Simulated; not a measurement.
# Na4Se2, a composed functional: a self-consistent calculation at fixed positions

Program: an electronic-structure code (development build), plane waves with its own PAW datasets. The cell is strained, with displaced atoms. It was generated, and needn't be a real material.

## Input

Lengths are in Å, energies in eV and positions fractional. Keys for the starting density, mixing and convergence are left out.

```yaml
crystal:
  lattice:
    - [-3.362884, 6.861954, 3.536832]
    - [3.438477, 0.062719, 3.486987]
    - [3.445931, 3.444868, 0.055266]
  atoms:
    - { symbol: Na, position: [0.139024, 0.368597, 0.233667] }
    - { symbol: Na, position: [0.604929, 0.874388, 0.250225] }
    - { symbol: Na, position: [0.395463, 0.196506, 0.725742] }
    - { symbol: Na, position: [0.859953, 0.645457, 0.684006] }
    - { symbol: Se, position: [0.008708, 0.042275, 0.974443] }
    - { symbol: Se, position: [0.498021, 0.481724, 0.019334] }
kpoints:
  mp_grid: { grid: [3, 4, 5], shift: [0.5, 0.0, 0.0] }
magnetization:
  spin_polarized: false
scf:
  occupations: { method: cold, width: 0.1444 }
  lower_state_search: "off"
hamiltonian:
  pseudopotentials: { kind: paw }
  xc:
    exchange: { pbe: { weight: 1.0, kappa: 1.072, mu: 0.1143 } }
    correlation: lyp
basis:
  ecutwfc: 420
```

## Result

- Free energy: -16730.0523 eV per cell, -2788.3420 eV per atom (its zero depends on the PAW datasets)
- Energy extrapolated to zero smearing: -16730.0523 eV per cell
- Valence electrons: 68
- k-points at the start of the run: 31
- Spin: not polarised

Electrons near each atom are the smooth valence density's integral over a sphere (radii in Å: Na 1.40, Se 1.40). The spheres may overlap, only waves up to 11 Å⁻¹ are summed, and the values aren't ionic charges.

| Atom | Electrons |
|---|---|
| Na 1 | 8.27 |
| Na 2 | 8.28 |
| Na 3 | 8.31 |
| Na 4 | 8.27 |
| Se 5 | 15.00 |
| Se 6 | 15.07 |

Long-wave Fourier components of the smooth valence density, as its integral over the cell times exp(-iG·r), in electrons:

| h k l | d, Å | Re | Im |
|---|---|---|---|
| 1 0 0 | 7.944 | -2.48 | -0.98 |
| 0 1 1 | 4.167 | 2.20 | -5.13 |
| 0 1 0 | 4.154 | -2.27 | -6.27 |
| 1 0 1 | 4.118 | -2.38 | 0.25 |
| 1 1 1 | 4.031 | 24.1 | -0.88 |
| 2 0 0 | 3.972 | 26.6 | -1.11 |
| 0 0 1 | 3.946 | 22.1 | -0.19 |
| 1 -1 0 | 3.934 | 29.2 | 1.80 |
| 1 1 0 | 3.471 | -3.62 | 1.26 |
| 1 -1 -1 | 3.423 | -3.76 | 1.72 |
| 2 0 1 | 3.421 | -2.77 | -5.00 |
| 2 1 1 | 3.208 | 6.18 | 0.69 |
| 1 0 -1 | 3.144 | 1.03 | -5.58 |
| 2 -1 0 | 3.116 | 2.53 | 1.33 |

This state isn't known to be the ground state.
